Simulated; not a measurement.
# Ba3As2Cl2O5, PBE: a self-consistent calculation at fixed positions

Program: an electronic-structure code (development build), plane waves with its own PAW datasets. The cell is a known structure type with other elements put in, at an estimated volume. It was generated, and needn't be a real material.

## Input

Lengths are in Å, energies in eV and positions fractional. Keys for the starting density, mixing and convergence are left out.

```yaml
crystal:
  lattice:
    - [0.0, 4.138326, 0.0]
    - [4.138326, 0.0, 0.0]
    - [2.069163, 2.069163, -12.177379]
  atoms:
    - { symbol: Ba, position: [0.5, 0.5, 0.0] }
    - { symbol: Ba, position: [0.3386, 0.3386, 0.3228] }
    - { symbol: Ba, position: [0.6614, 0.6614, 0.6772] }
    - { symbol: As, position: [0.0822, 0.0822, 0.8356] }
    - { symbol: As, position: [0.9178, 0.9178, 0.1644] }
    - { symbol: Cl, position: [0.2053, 0.2053, 0.5894] }
    - { symbol: Cl, position: [0.7947, 0.7947, 0.4106] }
    - { symbol: O, position: [0.594, 0.094, 0.812] }
    - { symbol: O, position: [0.094, 0.594, 0.812] }
    - { symbol: O, position: [0.406, 0.906, 0.188] }
    - { symbol: O, position: [0.906, 0.406, 0.188] }
    - { symbol: O, position: [0.0, 0.0, 0.0] }
kpoints:
  mp_grid: { grid: [5, 5, 2], shift: [0.0, 0.0, 0.0] }
magnetization:
  spin_polarized: false
scf:
  occupations: { method: fermi_dirac }
  lower_state_search: "off"
hamiltonian:
  pseudopotentials: { kind: paw }
  xc: pbe
basis:
  ecutwfc: 420
```

## Result

- Free energy: -32568.1015 eV per cell, -2714.0085 eV per atom (its zero depends on the PAW datasets)
- Energy extrapolated to zero smearing: -32568.0990 eV per cell
- Valence electrons: 104
- k-points at the start of the run: 18
- Spin: not polarised

Electrons near each atom are the smooth valence density's integral over a sphere (radii in Å: Ba 1.40, As 1.40, Cl 1.28, O 0.95). The spheres may overlap, only waves up to 11 Å⁻¹ are summed, and the values aren't ionic charges.

| Atom | Electrons |
|---|---|
| Ba 1 | 7.33 |
| Ba 2 | 7.45 |
| Ba 3 | 7.45 |
| As 4 | 14.20 |
| As 5 | 14.20 |
| Cl 6 | 6.28 |
| Cl 7 | 6.28 |
| O 8 | 5.65 |
| O 9 | 5.65 |
| O 10 | 5.65 |
| O 11 | 5.65 |
| O 12 | 5.65 |

Long-wave Fourier components of the smooth valence density, as its integral over the cell times exp(-iG·r), in electrons:

| h k l | d, Å | Re | Im |
|---|---|---|---|
| 0 0 1 | 12.177 | 19.4 | 0.00 |
| 0 0 2 | 6.089 | -19.7 | 0.00 |
| 0 1 0 | 4.080 | 17.1 | 0.00 |
| 0 1 1 | 4.080 | 17.1 | 0.00 |
| 1 0 0 | 4.080 | 17.1 | 0.00 |
| 1 0 1 | 4.080 | 17.1 | 0.00 |
| 0 0 3 | 4.059 | -20.4 | 0.00 |
| 0 1 2 | 3.687 | 3.50 | 0.00 |
| 0 1 -1 | 3.687 | 3.50 | 0.00 |
| 1 0 2 | 3.687 | 3.50 | 0.00 |
| 1 0 -1 | 3.687 | 3.50 | 0.00 |
| 0 1 3 | 3.154 | -11.5 | 0.00 |
| 0 1 -2 | 3.154 | -11.5 | 0.00 |
| 1 0 3 | 3.154 | -11.5 | 0.00 |

This state isn't known to be the ground state.
